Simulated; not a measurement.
# C6I6Br2S2, PBE: a self-consistent calculation at fixed positions

Program: an electronic-structure code (development build), plane waves with its own PAW datasets. The cell is a known structure type with other elements put in, then strained and with its atoms displaced. It was generated, and needn't be a real material.

## Input

Lengths are in Å, energies in eV and positions fractional. Keys for the starting density, mixing and convergence are left out.

```yaml
crystal:
  lattice:
    - [7.56501, -0.037232, -0.017654]
    - [-0.019683, 3.942773, 0.019044]
    - [-2.201919, 0.071363, 12.696138]
  atoms:
    - { symbol: C, position: [0.306365, 0.792557, 0.910301] }
    - { symbol: C, position: [0.705757, 0.30688, 0.097891] }
    - { symbol: C, position: [0.726141, 0.744337, 0.791275] }
    - { symbol: C, position: [0.304459, 0.193729, 0.207929] }
    - { symbol: C, position: [0.263175, 0.273134, 0.549557] }
    - { symbol: C, position: [0.74927, 0.680518, 0.452526] }
    - { symbol: I, position: [0.962528, 0.253892, 0.856351] }
    - { symbol: I, position: [0.033861, 0.781327, 0.130123] }
    - { symbol: I, position: [0.933058, 0.268182, 0.390697] }
    - { symbol: I, position: [0.044277, 0.813493, 0.639312] }
    - { symbol: I, position: [0.421984, 0.347643, 0.760586] }
    - { symbol: I, position: [0.60866, 0.694332, 0.244148] }
    - { symbol: Br, position: [0.327309, 0.761371, 0.432611] }
    - { symbol: Br, position: [0.692054, 0.194092, 0.606238] }
    - { symbol: S, position: [0.626091, 0.76271, 0.955464] }
    - { symbol: S, position: [0.371378, 0.258632, 0.05644] }
kpoints:
  mp_grid: { grid: [3, 5, 2], shift: [0.0, 0.5, 0.5] }
magnetization:
  spin_polarized: false
scf:
  occupations: { method: fermi_dirac }
  lower_state_search: "off"
hamiltonian:
  pseudopotentials: { kind: paw }
  xc: pbe
basis:
  ecutwfc: 420
```

## Result

- Free energy: -53920.5148 eV per cell, -3370.0322 eV per atom (its zero depends on the PAW datasets)
- Energy extrapolated to zero smearing: -53920.4222 eV per cell
- Valence electrons: 152
- k-points at the start of the run: 15
- Spin: not polarised

Electrons near each atom are the smooth valence density's integral over a sphere (radii in Å: C 1.06, I 1.40, Br 1.40, S 1.32). The spheres may overlap, only waves up to 11 Å⁻¹ are summed, and the values aren't ionic charges.

| Atom | Electrons |
|---|---|
| C 1 | 2.95 |
| C 2 | 2.96 |
| C 3 | 3.00 |
| C 4 | 3.05 |
| C 5 | 2.93 |
| C 6 | 3.02 |
| I 7 | 14.93 |
| I 8 | 14.93 |
| I 9 | 14.96 |
| I 10 | 14.94 |
| I 11 | 14.89 |
| I 12 | 14.92 |
| Br 13 | 5.89 |
| Br 14 | 5.92 |
| S 15 | 4.92 |
| S 16 | 4.99 |

Long-wave Fourier components of the smooth valence density, as its integral over the cell times exp(-iG·r), in electrons:

| h k l | d, Å | Re | Im |
|---|---|---|---|
| 0 0 1 | 12.691 | 0.47 | 3.95 |
| 1 0 0 | 7.450 | 16.8 | 5.33 |
| 1 0 -1 | 6.974 | -16.5 | -3.91 |
| 0 0 2 | 6.345 | -18.2 | -1.76 |
| 1 0 1 | 5.988 | 3.51 | 0.27 |
| 1 0 -2 | 5.305 | 23.0 | -1.56 |
| 1 0 2 | 4.464 | 1.58 | -4.08 |
| 0 0 3 | 4.230 | -11.9 | -7.98 |
| 1 0 -3 | 3.987 | 5.27 | 7.16 |
| 0 1 0 | 3.942 | -4.84 | 0.67 |
| 0 1 1 | 3.775 | 17.5 | 2.89 |
| 0 1 -1 | 3.755 | -19.1 | 1.45 |
| 2 0 -1 | 3.754 | 19.4 | -9.54 |
| 2 0 0 | 3.725 | 28.8 | 3.42 |

This state isn't known to be the ground state.
